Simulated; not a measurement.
# As, PBE: a self-consistent calculation at fixed positions

Program: an electronic-structure code (development build), plane waves with its own PAW datasets. The system is an isolated atom, molecule or cluster in a periodic box.

## Input

Lengths are in Å, energies in eV and positions fractional. Keys for the starting density, mixing and convergence are left out.

```yaml
crystal:
  lattice:
    - [9.319038, 0.0, 0.0]
    - [0.0, 8.53197, 0.0]
    - [0.0, 0.0, 5.875251]
  atoms:
    - { symbol: As, position: [0.555685, 0.436672, 0.718136] }
kpoints:
  mp_grid: { grid: [1, 1, 1], shift: [0.0, 0.0, 0.0] }
magnetization:
  spin_polarized: false
scf:
  occupations: { method: fermi_dirac }
  lower_state_search: "off"
hamiltonian:
  pseudopotentials: { kind: paw }
  xc: pbe
basis:
  ecutwfc: 420
```

## Result

- Free energy: -4851.8118 eV per cell, -4851.8118 eV per atom (its zero depends on the PAW datasets)
- Energy extrapolated to zero smearing: -4851.6053 eV per cell
- Valence electrons: 15
- k-points at the start of the run: 1
- Spin: not polarised

Electrons near each atom are the smooth valence density's integral over a sphere (radii in Å: As 1.40). The spheres may overlap, only waves up to 11 Å⁻¹ are summed, and the values aren't ionic charges.

| Atom | Electrons |
|---|---|
| As 1 | 13.44 |

Long-wave Fourier components of the smooth valence density, as its integral over the cell times exp(-iG·r), in electrons:

| h k l | d, Å | Re | Im |
|---|---|---|---|
| 1 0 0 | 9.319 | -13.3 | 4.86 |
| 0 1 0 | 8.532 | -13.0 | -5.44 |
| 1 1 0 | 6.293 | 13.3 | 0.64 |
| 1 -1 0 | 6.293 | 9.79 | -9.08 |
| 0 0 1 | 5.875 | -2.63 | 13.0 |
| 1 0 1 | 4.970 | -1.88 | -12.5 |
| 1 0 -1 | 4.970 | 6.60 | 10.8 |
| 0 1 1 | 4.839 | 7.05 | -10.3 |
| 0 1 -1 | 4.839 | -2.46 | 12.3 |
| 2 0 0 | 4.660 | 9.40 | -7.91 |
| 1 1 1 | 4.295 | -2.94 | 11.6 |
| 1 1 -1 | 4.295 | -1.82 | -11.8 |
| 1 -1 1 | 4.295 | 6.24 | 10.2 |
| 1 -1 -1 | 4.295 | -9.74 | -6.99 |

This state isn't known to be the ground state.
